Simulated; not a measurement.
# NiRu3B6, a composed functional: a self-consistent calculation at fixed positions

Program: an electronic-structure code (development build), plane waves with its own PAW datasets. The cell is a crystal's, with a point defect. It was generated, and needn't be a real material.

## Input

Lengths are in Å, energies in eV and positions fractional. Keys for the starting density, mixing and convergence are left out.

```yaml
crystal:
  lattice:
    - [1.407604, 2.463122, -0.002055]
    - [-1.414897, 2.467332, 0.014408]
    - [-0.072606, 0.031454, 12.551934]
  atoms:
    - { symbol: Ni, position: [0.33264, 0.310194, 0.141932] }
    - { symbol: Ru, position: [0.644172, 0.639149, 0.643432] }
    - { symbol: Ru, position: [0.311416, 0.32428, 0.357231] }
    - { symbol: Ru, position: [0.718056, 0.628104, 0.856034] }
    - { symbol: B, position: [0.268746, 0.401721, 0.975656] }
    - { symbol: B, position: [0.665111, 0.624963, 0.470096] }
    - { symbol: B, position: [0.310949, 0.358115, 0.537412] }
    - { symbol: B, position: [0.694255, 0.685406, 0.022079] }
    - { symbol: B, position: [0.254676, 0.4394, 0.747901] }
    - { symbol: B, position: [0.665231, 0.683134, 0.25193] }
kpoints:
  mp_grid: { grid: [7, 7, 2], shift: [0.5, 0.5, 0.0] }
magnetization:
  spin_polarized: false
scf:
  occupations: { method: methfessel_paxton, width: 0.0228 }
  lower_state_search: "off"
hamiltonian:
  pseudopotentials: { kind: paw }
  xc:
    exchange: { pbe: { weight: 1.0, kappa: 0.63, mu: 0.1354 } }
    correlation: { pbe: { weight: 1.0, beta: 0.0808 } }
basis:
  ecutwfc: 420
```

## Result

- Free energy: -24148.0087 eV per cell, -2414.8009 eV per atom (its zero depends on the PAW datasets)
- Energy extrapolated to zero smearing: -24148.0086 eV per cell
- Valence electrons: 84
- k-points at the start of the run: 50
- Spin: not polarised

Electrons near each atom are the smooth valence density's integral over a sphere (radii in Å: Ni 1.38, Ru 1.40, B 1.15). The spheres may overlap, only waves up to 11 Å⁻¹ are summed, and the values aren't ionic charges.

| Atom | Electrons |
|---|---|
| Ni 1 | 18.16 |
| Ru 2 | 16.19 |
| Ru 3 | 15.94 |
| Ru 4 | 16.03 |
| B 5 | 3.61 |
| B 6 | 3.44 |
| B 7 | 3.53 |
| B 8 | 3.46 |
| B 9 | 3.67 |
| B 10 | 3.15 |

Long-wave Fourier components of the smooth valence density, as its integral over the cell times exp(-iG·r), in electrons:

| h k l | d, Å | Re | Im |
|---|---|---|---|
| 0 0 1 | 12.551 | 1.40 | -1.36 |
| 0 0 2 | 6.276 | -8.86 | -2.80 |
| 0 0 3 | 4.184 | -2.30 | -1.73 |
| 0 0 4 | 3.138 | -32.2 | 1.17 |
| 0 0 5 | 2.510 | -0.71 | 4.30 |
| 1 1 0 | 2.465 | -21.5 | 1.59 |
| 0 1 0 | 2.453 | -22.0 | -5.90 |
| 1 0 0 | 2.446 | -16.8 | -4.28 |
| 1 1 1 | 2.421 | 16.6 | 8.63 |
| 1 1 -1 | 2.417 | -24.2 | -1.91 |
| 0 1 1 | 2.413 | -22.0 | -5.13 |
| 1 0 -1 | 2.405 | 22.3 | -3.75 |
| 0 1 -1 | 2.401 | 20.3 | -0.18 |
| 1 0 1 | 2.398 | -21.3 | 1.17 |

This state isn't known to be the ground state.
